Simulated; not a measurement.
# Pd3Tl3Ce3, PBE: a self-consistent calculation at fixed positions

Program: an electronic-structure code (development build), plane waves with its own PAW datasets. The cell is disordered. It was generated, and needn't be a real material.

## Input

Lengths are in Å, energies in eV and positions fractional. Keys for the starting density, mixing and convergence are left out.

```yaml
crystal:
  lattice:
    - [5.563461, -1.230403, -0.213413]
    - [0.202352, 7.222675, 0.913022]
    - [0.406743, -1.803347, 5.59607]
  atoms:
    - { symbol: Pd, position: [0.970321, 0.9346, 0.399316] }
    - { symbol: Tl, position: [0.167804, 0.753326, 0.678582] }
    - { symbol: Tl, position: [0.074609, 0.319312, 0.426538] }
    - { symbol: Tl, position: [0.808068, 0.469147, 0.83381] }
    - { symbol: Pd, position: [0.690033, 0.848185, 0.774504] }
    - { symbol: Pd, position: [0.524904, 0.515199, 0.508398] }
    - { symbol: Ce, position: [0.272141, 0.642966, 0.140776] }
    - { symbol: Ce, position: [0.557604, 0.113808, 0.219465] }
    - { symbol: Ce, position: [0.119518, 0.171795, 0.882175] }
kpoints:
  mp_grid: { grid: [3, 3, 3], shift: [0.0, 0.0, 0.0] }
magnetization:
  spin_polarized: false
scf:
  occupations: { method: fermi_dirac }
  lower_state_search: "off"
hamiltonian:
  pseudopotentials: { kind: paw }
  xc: pbe
basis:
  ecutwfc: 420
```

## Result

- Free energy: -74978.1879 eV per cell, -8330.9098 eV per atom (its zero depends on the PAW datasets)
- Energy extrapolated to zero smearing: -74977.7598 eV per cell
- Valence electrons: 129
- k-points at the start of the run: 14
- Spin: not polarised

Electrons near each atom are the smooth valence density's integral over a sphere (radii in Å: Pd 1.40, Tl 1.40, Ce 1.40). The spheres may overlap, only waves up to 11 Å⁻¹ are summed, and the values aren't ionic charges.

| Atom | Electrons |
|---|---|
| Pd 1 | 17.25 |
| Tl 2 | 11.49 |
| Tl 3 | 11.54 |
| Tl 4 | 11.43 |
| Pd 5 | 17.21 |
| Pd 6 | 17.25 |
| Ce 7 | 9.36 |
| Ce 8 | 9.30 |
| Ce 9 | 9.39 |

Long-wave Fourier components of the smooth valence density, as its integral over the cell times exp(-iG·r), in electrons:

| h k l | d, Å | Re | Im |
|---|---|---|---|
| 0 1 0 | 7.047 | -1.59 | 13.1 |
| 0 0 1 | 5.782 | -21.1 | 11.6 |
| 1 0 0 | 5.584 | 9.68 | 4.40 |
| 0 1 -1 | 4.890 | 20.4 | 2.39 |
| 1 -1 0 | 4.812 | 19.2 | 10.4 |
| 1 0 1 | 4.154 | -17.1 | 1.29 |
| 0 1 1 | 4.142 | -10.2 | -9.16 |
| 1 -1 1 | 4.055 | -21.5 | 2.80 |
| 1 1 0 | 4.041 | 11.9 | 0.47 |
| 1 0 -1 | 3.892 | 9.49 | 2.65 |
| 0 2 0 | 3.523 | 7.99 | 13.0 |
| 1 -1 -1 | 3.423 | -21.3 | -2.30 |
| 1 1 -1 | 3.391 | -32.5 | 7.51 |
| 0 2 -1 | 3.262 | 1.03 | -5.55 |

This state isn't known to be the ground state.
